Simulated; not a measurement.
# Te2Ni2, PBE: a self-consistent calculation at fixed positions

Program: an electronic-structure code (development build), plane waves with its own PAW datasets. The cell is a known structure type with other elements put in, then strained and with its atoms displaced. It was generated, and needn't be a real material.

## Input

Lengths are in Å, energies in eV and positions fractional. Keys for the starting density, mixing and convergence are left out.

```yaml
crystal:
  lattice:
    - [1.969434, 3.532017, -0.06953]
    - [-1.922094, 3.504685, -0.030193]
    - [-0.055801, -0.081673, 5.575151]
  atoms:
    - { symbol: Te, position: [0.292759, 0.386117, 0.316248] }
    - { symbol: Te, position: [0.732838, 0.676978, 0.825779] }
    - { symbol: Ni, position: [0.990508, 0.078333, 0.989326], spin: 2, spin_axis: [0.95125, 0.30653, 0.03406] }
    - { symbol: Ni, position: [0.000595, 0.976268, 0.477887], spin: 2, spin_axis: [0.7692, -0.12457, -0.62674] }
kpoints:
  mp_grid: { grid: [5, 5, 3], shift: [0.0, 0.0, 0.0] }
magnetization:
  noncollinear: true
  spin_orbit: false
scf:
  occupations: { method: cold, width: 0.1651 }
hamiltonian:
  pseudopotentials: { kind: paw }
  xc: pbe
basis:
  ecutwfc: 420
```

## Result

- Free energy: -25638.6970 eV per cell, -6409.6742 eV per atom (its zero depends on the PAW datasets)
- Energy extrapolated to zero smearing: -25638.6917 eV per cell
- Valence electrons: 68
- k-points at the start of the run: 38
- Spin: spinor wavefunctions, with every site's spin moment under 0.01 μB

Electrons near each atom are the smooth valence density's integral over a sphere (radii in Å: Te 1.40, Ni 1.38). The spheres may overlap, only waves up to 11 Å⁻¹ are summed, and the values aren't ionic charges.

| Atom | Electrons |
|---|---|
| Te 1 | 14.29 |
| Te 2 | 14.26 |
| Ni 3 | 17.85 |
| Ni 4 | 17.84 |

Long-wave Fourier components of the smooth valence density, as its integral over the cell times exp(-iG·r), in electrons:

| h k l | d, Å | Re | Im |
|---|---|---|---|
| 0 0 1 | 5.573 | 0.84 | -1.52 |
| 1 1 0 | 3.517 | 14.2 | -0.12 |
| 1 0 0 | 3.424 | 24.9 | 1.13 |
| 0 1 0 | 3.385 | 14.5 | -2.16 |
| 1 1 -1 | 3.013 | -15.9 | -9.06 |
| 1 0 -1 | 2.959 | 17.0 | 8.32 |
| 1 1 1 | 2.937 | 9.68 | -17.5 |
| 0 1 1 | 2.898 | -12.4 | -0.63 |
| 0 1 -1 | 2.889 | 11.5 | -3.90 |
| 1 0 1 | 2.877 | -15.4 | 8.85 |
| 0 0 2 | 2.786 | 14.7 | 19.1 |
| 1 1 -2 | 2.215 | 27.7 | -2.81 |
| 1 0 -2 | 2.195 | 24.4 | -1.66 |
| 0 1 2 | 2.155 | 23.9 | -5.78 |

This state isn't known to be the ground state.
